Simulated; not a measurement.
# CaS, a composed functional: a self-consistent calculation at fixed positions

Program: an electronic-structure code (development build), plane waves with its own PAW datasets. The cell is a known structure type with other elements put in, at an estimated volume. It was generated, and needn't be a real material.

## Input

Lengths are in Å, energies in eV and positions fractional. Keys for the starting density, mixing and convergence are left out.

```yaml
crystal:
  lattice:
    - [0.0, 2.858981, 2.858981]
    - [2.858981, 0.0, 2.858981]
    - [2.858981, 2.858981, 0.0]
  atoms:
    - { symbol: Ca, position: [0.0, 0.0, 0.0] }
    - { symbol: S, position: [0.5, 0.5, 0.5] }
kpoints:
  mp_grid: { grid: [5, 5, 5], shift: [0.0, 0.0, 0.0] }
magnetization:
  spin_polarized: false
scf:
  occupations: { method: gaussian, width: 0.0228 }
  lower_state_search: "off"
hamiltonian:
  pseudopotentials: { kind: paw }
  xc: { exchange: r2scan, correlation: pbe }
basis:
  ecutwfc: 500
```

## Result

- Free energy: -2732.6852 eV per cell, -1366.3426 eV per atom (its zero depends on the PAW datasets)
- Energy extrapolated to zero smearing: -2732.6852 eV per cell
- Valence electrons: 16
- k-points at the start of the run: 10
- Spin: not polarised

Electrons near each atom are the smooth valence density's integral over a sphere (radii in Å: Ca 1.40, S 1.32). The spheres may overlap, only waves up to 11 Å⁻¹ are summed, and the values aren't ionic charges.

| Atom | Electrons |
|---|---|
| Ca 1 | 8.40 |
| S 2 | 5.44 |

Long-wave Fourier components of the smooth valence density, as its integral over the cell times exp(-iG·r), in electrons:

| h k l | d, Å | Re | Im |
|---|---|---|---|
| 0 1 0 | 3.301 | 2.86 | 0.00 |
| 1 0 0 | 3.301 | 2.86 | 0.00 |
| 0 0 1 | 3.301 | 2.86 | 0.00 |
| 1 1 1 | 3.301 | 2.86 | 0.00 |
| 0 1 1 | 2.859 | 7.86 | 0.00 |
| 1 0 1 | 2.859 | 7.86 | 0.00 |
| 1 1 0 | 2.859 | 7.86 | 0.00 |
| 0 1 -1 | 2.022 | 4.42 | 0.00 |
| 1 0 -1 | 2.022 | 4.42 | 0.00 |
| 1 1 2 | 2.022 | 4.42 | 0.00 |
| 1 2 1 | 2.022 | 4.42 | 0.00 |
| 1 -1 0 | 2.022 | 4.42 | 0.00 |
| 2 1 1 | 2.022 | 4.42 | 0.00 |
| 0 2 1 | 1.724 | 2.57 | 0.00 |

This state isn't known to be the ground state.
